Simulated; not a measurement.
# Cl3CsCa, LDA: a self-consistent calculation at fixed positions

Program: an electronic-structure code (development build), plane waves with its own PAW datasets. The cell is a known structure type with other elements put in, at an estimated volume. It was generated, and needn't be a real material.

## Input

Lengths are in Å, energies in eV and positions fractional. Keys for the starting density, mixing and convergence are left out.

```yaml
crystal:
  lattice:
    - [5.115243, 0.0, 0.0]
    - [0.0, 5.115243, 0.0]
    - [0.0, 0.0, 5.115243]
  atoms:
    - { symbol: Cl, position: [0.0, 0.5, 0.5] }
    - { symbol: Cl, position: [0.5, 0.0, 0.5] }
    - { symbol: Cl, position: [0.5, 0.5, 0.0] }
    - { symbol: Cs, position: [0.0, 0.0, 0.0] }
    - { symbol: Ca, position: [0.5, 0.5, 0.5] }
kpoints:
  mp_grid: { grid: [4, 4, 4], shift: [0.5, 0.5, 0.5] }
magnetization:
  spin_polarized: false
scf:
  occupations: { method: fermi_dirac, width: 0.0111 }
  lower_state_search: "off"
hamiltonian:
  pseudopotentials: { kind: paw }
  xc: lda
basis:
  ecutwfc: 420
```

## Result

- Free energy: -10421.2348 eV per cell, -2084.2470 eV per atom (its zero depends on the PAW datasets)
- Energy extrapolated to zero smearing: -10421.2348 eV per cell
- Valence electrons: 40
- k-points at the start of the run: 4
- Spin: not polarised

Electrons near each atom are the smooth valence density's integral over a sphere (radii in Å: Cl 1.28, Cs 1.40, Ca 1.40). The spheres may overlap, only waves up to 11 Å⁻¹ are summed, and the values aren't ionic charges.

| Atom | Electrons |
|---|---|
| Cl 1 | 6.26 |
| Cl 2 | 6.26 |
| Cl 3 | 6.26 |
| Cs 4 | 6.67 |
| Ca 5 | 8.74 |

Long-wave Fourier components of the smooth valence density, as its integral over the cell times exp(-iG·r), in electrons:

| h k l | d, Å | Re | Im |
|---|---|---|---|
| 0 0 1 | 5.115 | -7.46 | 0.00 |
| 0 1 0 | 5.115 | -7.46 | 0.00 |
| 1 0 0 | 5.115 | -7.46 | 0.00 |
| 0 1 1 | 3.617 | 6.14 | 0.00 |
| 0 1 -1 | 3.617 | 6.14 | 0.00 |
| 1 0 1 | 3.617 | 6.14 | 0.00 |
| 1 0 -1 | 3.617 | 6.14 | 0.00 |
| 1 1 0 | 3.617 | 6.14 | 0.00 |
| 1 -1 0 | 3.617 | 6.14 | 0.00 |
| 1 1 1 | 2.953 | 7.69 | 0.00 |
| 1 1 -1 | 2.953 | 7.69 | 0.00 |
| 1 -1 1 | 2.953 | 7.69 | 0.00 |
| 1 -1 -1 | 2.953 | 7.69 | 0.00 |
| 0 0 2 | 2.558 | 15.0 | 0.00 |

This state isn't known to be the ground state.
